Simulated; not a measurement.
# Ru2O4, PBE0: a self-consistent calculation at fixed positions

Program: an electronic-structure code (development build), plane waves with its own PAW datasets. The cell is a known structure type with other elements put in, at an estimated volume. It was generated, and needn't be a real material.

## Input

Lengths are in Å, energies in eV and positions fractional. Keys for the starting density, mixing and convergence are left out.

```yaml
crystal:
  lattice:
    - [4.499274, 0.0, 0.0]
    - [0.0, 4.499274, 0.0]
    - [0.0, 0.0, 3.154515]
  atoms:
    - { symbol: Ru, position: [0.0, 0.0, 0.0] }
    - { symbol: Ru, position: [0.5, 0.5, 0.5] }
    - { symbol: O, position: [0.3077, 0.3077, 0.0] }
    - { symbol: O, position: [0.1923, 0.8077, 0.5] }
    - { symbol: O, position: [0.6923, 0.6923, 0.0] }
    - { symbol: O, position: [0.8077, 0.1923, 0.5] }
kpoints:
  mp_grid: { grid: [3, 3, 4], shift: [0, 0, 0] }
magnetization:
  spin_polarized: false
scf:
  occupations: { method: fermi_dirac }
hamiltonian:
  pseudopotentials: { kind: paw }
  xc: pbe0
basis:
  ecutwfc: 420
```

## Result

The hybrid ran on the mesh above. Its free energy and density were then corrected to a 4×4×6 mesh, by adding the change that a PBE run showed between the two meshes.

- Free energy: -14024.3390 eV per cell, -2337.3898 eV per atom (its zero depends on the PAW datasets)
- Valence electrons: 56
- k-points at the start of the run: 9
- Spin: not polarised

Electrons near each atom are the smooth valence density's integral over a sphere (radii in Å: Ru 1.40, O 0.95). The spheres may overlap, only waves up to 11 Å⁻¹ are summed, and the values aren't ionic charges.

| Atom | Electrons |
|---|---|
| Ru 1 | 15.71 |
| Ru 2 | 15.71 |
| O 3 | 5.74 |
| O 4 | 5.74 |
| O 5 | 5.74 |
| O 6 | 5.74 |

Long-wave Fourier components of the smooth valence density, as its integral over the cell times exp(-iG·r), in electrons:

| h k l | d, Å | Re | Im |
|---|---|---|---|
| 1 1 0 | 3.182 | 22.1 | 0.00 |
| 1 -1 0 | 3.182 | 22.1 | 0.00 |
| 0 1 1 | 2.583 | 10.7 | 0.00 |
| 0 1 -1 | 2.583 | 10.7 | 0.00 |
| 1 0 1 | 2.583 | 10.7 | 0.00 |
| 1 0 -1 | 2.583 | 10.7 | 0.00 |
| 0 2 0 | 2.250 | 3.46 | 0.00 |
| 2 0 0 | 2.250 | 3.46 | 0.00 |
| 1 1 1 | 2.240 | -11.9 | 0.00 |
| 1 1 -1 | 2.240 | -11.9 | 0.00 |
| 1 -1 1 | 2.240 | 11.9 | 0.00 |
| 1 -1 -1 | 2.240 | 11.9 | 0.00 |
| 1 2 0 | 2.012 | 7.59 | 0.00 |
| 1 -2 0 | 2.012 | -7.59 | 0.00 |

This state isn't known to be the ground state.
